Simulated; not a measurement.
# Bi2Ba3Cl2O5, r2SCAN: a self-consistent calculation at fixed positions

Program: an electronic-structure code (development build), plane waves with its own PAW datasets. The cell is a known structure type with other elements put in, then strained and with its atoms displaced. It was generated, and needn't be a real material.

## Input

Lengths are in Å, energies in eV and positions fractional. Keys for the starting density, mixing and convergence are left out.

```yaml
crystal:
  lattice:
    - [-0.00176, 4.284193, 0.00487]
    - [4.26611, -0.00176, 0.001061]
    - [2.129081, 2.127016, -12.484905]
  atoms:
    - { symbol: Bi, position: [0.589807, 0.556068, 0.840338] }
    - { symbol: Bi, position: [0.397809, 0.420663, 0.168416] }
    - { symbol: Ba, position: [0.006621, 0.988452, 0.992976] }
    - { symbol: Ba, position: [0.18415, 0.169057, 0.668071] }
    - { symbol: Ba, position: [0.852555, 0.849259, 0.326612] }
    - { symbol: Cl, position: [0.694915, 0.714577, 0.580444] }
    - { symbol: Cl, position: [0.282547, 0.289476, 0.419422] }
    - { symbol: O, position: [0.511969, 0.47929, 0.995489] }
    - { symbol: O, position: [0.603641, 0.081358, 0.812928] }
    - { symbol: O, position: [0.097054, 0.586422, 0.814626] }
    - { symbol: O, position: [0.412281, 0.900583, 0.183445] }
    - { symbol: O, position: [0.897771, 0.425716, 0.178264] }
kpoints:
  mp_grid: { grid: [4, 4, 2], shift: [0.0, 0.0, 0.0] }
magnetization:
  spin_polarized: false
scf:
  occupations: { method: fermi_dirac }
  lower_state_search: "off"
hamiltonian:
  pseudopotentials: { kind: paw }
  xc: r2scan
basis:
  ecutwfc: 500
```

## Result

- Free energy: -47736.8244 eV per cell, -3978.0687 eV per atom (its zero depends on the PAW datasets)
- Energy extrapolated to zero smearing: -47736.8140 eV per cell
- Valence electrons: 104
- k-points at the start of the run: 20
- Spin: not polarised

Electrons near each atom are the smooth valence density's integral over a sphere (radii in Å: Bi 1.40, Ba 1.40, Cl 1.28, O 0.95). The spheres may overlap, only waves up to 11 Å⁻¹ are summed, and the values aren't ionic charges.

| Atom | Electrons |
|---|---|
| Bi 1 | 13.31 |
| Bi 2 | 13.13 |
| Ba 3 | 7.33 |
| Ba 4 | 7.37 |
| Ba 5 | 7.37 |
| Cl 6 | 6.28 |
| Cl 7 | 6.28 |
| O 8 | 5.81 |
| O 9 | 5.74 |
| O 10 | 5.74 |
| O 11 | 5.75 |
| O 12 | 5.75 |

Long-wave Fourier components of the smooth valence density, as its integral over the cell times exp(-iG·r), in electrons:

| h k l | d, Å | Re | Im |
|---|---|---|---|
| 0 0 1 | 12.488 | 18.9 | 0.19 |
| 0 0 2 | 6.244 | -15.9 | 0.82 |
| 1 0 0 | 4.224 | -14.3 | -0.75 |
| 1 0 1 | 4.221 | -15.1 | 0.02 |
| 0 1 0 | 4.206 | -15.5 | -1.12 |
| 0 1 1 | 4.205 | -14.0 | -0.44 |
| 0 0 3 | 4.163 | -20.0 | 2.36 |
| 1 0 -1 | 3.813 | -2.20 | 1.86 |
| 1 0 2 | 3.806 | -5.22 | 1.53 |
| 0 1 -1 | 3.797 | -6.72 | -0.08 |
| 0 1 2 | 3.796 | -2.04 | -0.13 |
| 1 0 -2 | 3.256 | 10.2 | 0.08 |
| 1 0 3 | 3.248 | 8.94 | -1.96 |
| 0 1 -2 | 3.245 | 8.03 | 0.07 |

This state isn't known to be the ground state.
